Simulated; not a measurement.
# H2Rb2Hg, RPBE: a self-consistent calculation at fixed positions

Program: an electronic-structure code (development build), plane waves with its own PAW datasets. The cell is a known structure type with other elements put in, at an estimated volume. It was generated, and needn't be a real material.

## Input

Lengths are in Å, energies in eV and positions fractional. Keys for the starting density, mixing and convergence are left out.

```yaml
crystal:
  lattice:
    - [0.0, 4.129687, 0.0]
    - [4.129687, 0.0, 0.0]
    - [2.064843, 2.064843, -7.094462]
  atoms:
    - { symbol: H, position: [0.138, 0.138, 0.724] }
    - { symbol: H, position: [0.862, 0.862, 0.276] }
    - { symbol: Rb, position: [0.338, 0.338, 0.324] }
    - { symbol: Rb, position: [0.662, 0.662, 0.676] }
    - { symbol: Hg, position: [0.0, 0.0, 0.0] }
kpoints:
  mp_grid: { grid: [5, 5, 3], shift: [0.5, 0.5, 0.0] }
magnetization:
  spin_polarized: false
scf:
  occupations: { method: fermi_dirac, width: 0.0158 }
  lower_state_search: "off"
hamiltonian:
  pseudopotentials: { kind: paw }
  xc: rpbe
basis:
  ecutwfc: 420
```

## Result

- Free energy: -20407.3025 eV per cell, -4081.4605 eV per atom (its zero depends on the PAW datasets)
- Energy extrapolated to zero smearing: -20407.3017 eV per cell
- Valence electrons: 40
- k-points at the start of the run: 24
- Spin: not polarised

Electrons near each atom are the smooth valence density's integral over a sphere (radii in Å: H 0.66, Rb 1.40, Hg 1.40). The spheres may overlap, only waves up to 11 Å⁻¹ are summed, and the values aren't ionic charges.

| Atom | Electrons |
|---|---|
| H 1 | 0.63 |
| H 2 | 0.63 |
| Rb 3 | 7.49 |
| Rb 4 | 7.49 |
| Hg 5 | 18.58 |

Long-wave Fourier components of the smooth valence density, as its integral over the cell times exp(-iG·r), in electrons:

| h k l | d, Å | Re | Im |
|---|---|---|---|
| 0 0 1 | 7.095 | 11.2 | 0.00 |
| 0 1 0 | 3.965 | 10.4 | 0.00 |
| 0 1 1 | 3.965 | 10.4 | 0.00 |
| 1 0 0 | 3.965 | 10.4 | 0.00 |
| 1 0 1 | 3.965 | 10.4 | 0.00 |
| 0 0 2 | 3.547 | 6.58 | 0.00 |
| 0 1 -1 | 3.111 | 20.1 | 0.00 |
| 1 0 -1 | 3.111 | 20.1 | 0.00 |
| 0 1 2 | 3.111 | 20.1 | 0.00 |
| 1 0 2 | 3.111 | 20.1 | 0.00 |
| 1 1 1 | 2.920 | 21.8 | 0.00 |
| 1 -1 0 | 2.920 | 21.8 | 0.00 |
| 1 1 0 | 2.700 | 7.77 | 0.00 |
| 1 1 2 | 2.700 | 7.78 | 0.00 |

This state isn't known to be the ground state.
